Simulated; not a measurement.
# Cr2VP3Ti3, PBE: a self-consistent calculation at fixed positions

Program: an electronic-structure code (development build), plane waves with its own PAW datasets. The cell is a crystal's, with a point defect. It was generated, and needn't be a real material.

## Input

Lengths are in Å, energies in eV and positions fractional. Keys for the starting density, mixing and convergence are left out.

```yaml
crystal:
  lattice:
    - [6.617877, 0.054817, -0.036861]
    - [-3.261466, 5.607356, 0.027727]
    - [-0.018947, 0.005518, 3.334579]
  atoms:
    - { symbol: Cr, position: [0.248052, 0.005799, 0.006843] }
    - { symbol: Cr, position: [0.750157, 0.765683, 0.998702] }
    - { symbol: V, position: [0.007938, 0.261484, 0.912544] }
    - { symbol: P, position: [0.313967, 0.649281, 0.984239] }
    - { symbol: P, position: [0.666671, 0.330501, 0.02892] }
    - { symbol: Ti, position: [0.580914, 0.997768, 0.525358] }
    - { symbol: Ti, position: [0.412253, 0.399793, 0.540709] }
    - { symbol: Ti, position: [0.005833, 0.581682, 0.518408] }
    - { symbol: P, position: [0.027799, 0.042152, 0.483395] }
kpoints:
  mp_grid: { grid: [3, 3, 5], shift: [0.0, 0.0, 0.5] }
magnetization:
  spin_polarized: false
scf:
  occupations: { method: fermi_dirac }
  lower_state_search: "off"
hamiltonian:
  pseudopotentials: { kind: paw }
  xc: pbe
basis:
  ecutwfc: 420
```

## Result

- Free energy: -19441.0574 eV per cell, -2160.1175 eV per atom (its zero depends on the PAW datasets)
- Energy extrapolated to zero smearing: -19440.9295 eV per cell
- Valence electrons: 92
- k-points at the start of the run: 23
- Spin: not polarised

Electrons near each atom are the smooth valence density's integral over a sphere (radii in Å: Cr 1.40, V 1.40, P 1.39, Ti 1.40). The spheres may overlap, only waves up to 11 Å⁻¹ are summed, and the values aren't ionic charges.

| Atom | Electrons |
|---|---|
| Cr 1 | 13.78 |
| Cr 2 | 13.48 |
| V 3 | 12.98 |
| P 4 | 5.01 |
| P 5 | 4.92 |
| Ti 6 | 11.02 |
| Ti 7 | 11.15 |
| Ti 8 | 11.12 |
| P 9 | 5.49 |

Long-wave Fourier components of the smooth valence density, as its integral over the cell times exp(-iG·r), in electrons:

| h k l | d, Å | Re | Im |
|---|---|---|---|
| 1 0 0 | 5.748 | 4.45 | -2.21 |
| 1 -1 0 | 5.665 | 4.81 | 0.15 |
| 0 1 0 | 5.634 | 5.40 | -1.57 |
| 0 0 1 | 3.334 | 6.64 | 8.26 |
| 2 -1 0 | 3.308 | -14.4 | 4.73 |
| 1 1 0 | 3.290 | -15.8 | -3.19 |
| 1 -2 0 | 3.243 | -8.22 | -4.42 |
| 1 0 -1 | 2.894 | 8.36 | -2.24 |
| 1 -1 -1 | 2.888 | 16.8 | -1.11 |
| 1 0 1 | 2.874 | 9.50 | 2.76 |
| 2 0 0 | 2.874 | 3.33 | -2.12 |
| 0 1 1 | 2.874 | 15.3 | 0.80 |
| 0 1 -1 | 2.865 | 6.52 | 4.53 |
| 1 -1 1 | 2.859 | 6.42 | -1.19 |

This state isn't known to be the ground state.
